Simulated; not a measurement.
# Sb2Al6Fe, a composed functional: a self-consistent calculation at fixed positions

Program: an electronic-structure code (development build), plane waves with its own PAW datasets. The cell is a slab in vacuum. It was generated, and needn't be a real material.

## Input

Lengths are in Å, energies in eV and positions fractional. Keys for the starting density, mixing and convergence are left out.

```yaml
crystal:
  lattice:
    - [7.049518, 0.0, 0.0]
    - [-3.529441, -6.127366, 0.0]
    - [0.0, 0.0, 19.29402412]
  atoms:
    - { symbol: Sb, position: [0.666595, 0.351014, 0.45014348] }
    - { symbol: Sb, position: [0.301585, 0.683733, 0.45103806] }
    - { symbol: Al, position: [0.064097, 0.658813, 0.55272689] }
    - { symbol: Al, position: [0.441343, 0.418924, 0.55727711] }
    - { symbol: Al, position: [0.597473, 0.998368, 0.55944908] }
    - { symbol: Fe, position: [0.016357, 0.982493, 0.5311977] }
    - { symbol: Al, position: [0.001569, 0.24529, 0.45229584] }
    - { symbol: Al, position: [0.757336, 0.759121, 0.44055092] }
    - { symbol: Al, position: [0.233004, 0.043019, 0.4458483] }
kpoints:
  mp_grid: { grid: [3, 3, 1], shift: [0.0, 0.0, 0.0] }
magnetization:
  spin_polarized: false
scf:
  occupations: { method: fermi_dirac, width: 0.0216 }
  lower_state_search: "off"
hamiltonian:
  pseudopotentials: { kind: paw }
  xc: { exchange: { rpw86: 0.17, slater: 0.83 }, correlation: pbe }
efield:
  axis: 3
  dipole_correction: true
basis:
  ecutwfc: 420
```

## Result

- Free energy: -20093.3317 eV per cell, -2232.5924 eV per atom (its zero depends on the PAW datasets)
- Energy extrapolated to zero smearing: -20093.3245 eV per cell
- Valence electrons: 64
- k-points at the start of the run: 5
- Spin: not polarised

Electrons near each atom are the smooth valence density's integral over a sphere (radii in Å: Sb 1.40, Al 1.40, Fe 1.40). The spheres may overlap, only waves up to 11 Å⁻¹ are summed, and the values aren't ionic charges.

| Atom | Electrons |
|---|---|
| Sb 1 | 13.20 |
| Sb 2 | 13.20 |
| Al 3 | 1.90 |
| Al 4 | 1.66 |
| Al 5 | 1.62 |
| Fe 6 | 15.70 |
| Al 7 | 1.98 |
| Al 8 | 1.93 |
| Al 9 | 2.26 |

Long-wave Fourier components of the smooth valence density, as its integral over the cell times exp(-iG·r), in electrons:

| h k l | d, Å | Re | Im |
|---|---|---|---|
| 0 0 1 | 19.294 | -59.9 | -5.79 |
| 0 0 2 | 9.647 | 48.9 | 10.3 |
| 0 0 3 | 6.431 | -34.4 | -12.7 |
| 0 1 0 | 6.127 | 2.98 | 3.22 |
| 1 -1 0 | 6.113 | 1.19 | -6.36 |
| 1 0 0 | 6.109 | 4.70 | -2.99 |
| 0 1 1 | 5.840 | -3.44 | 2.78 |
| 0 1 -1 | 5.840 | -3.05 | -8.91 |
| 1 -1 1 | 5.827 | -1.90 | 11.9 |
| 1 -1 -1 | 5.827 | -1.17 | 0.15 |
| 1 0 1 | 5.824 | -4.78 | 7.67 |
| 1 0 -1 | 5.824 | -5.14 | -1.88 |
| 0 1 2 | 5.172 | 4.34 | -8.40 |
| 0 1 -2 | 5.172 | 3.62 | 13.7 |

This state isn't known to be the ground state.
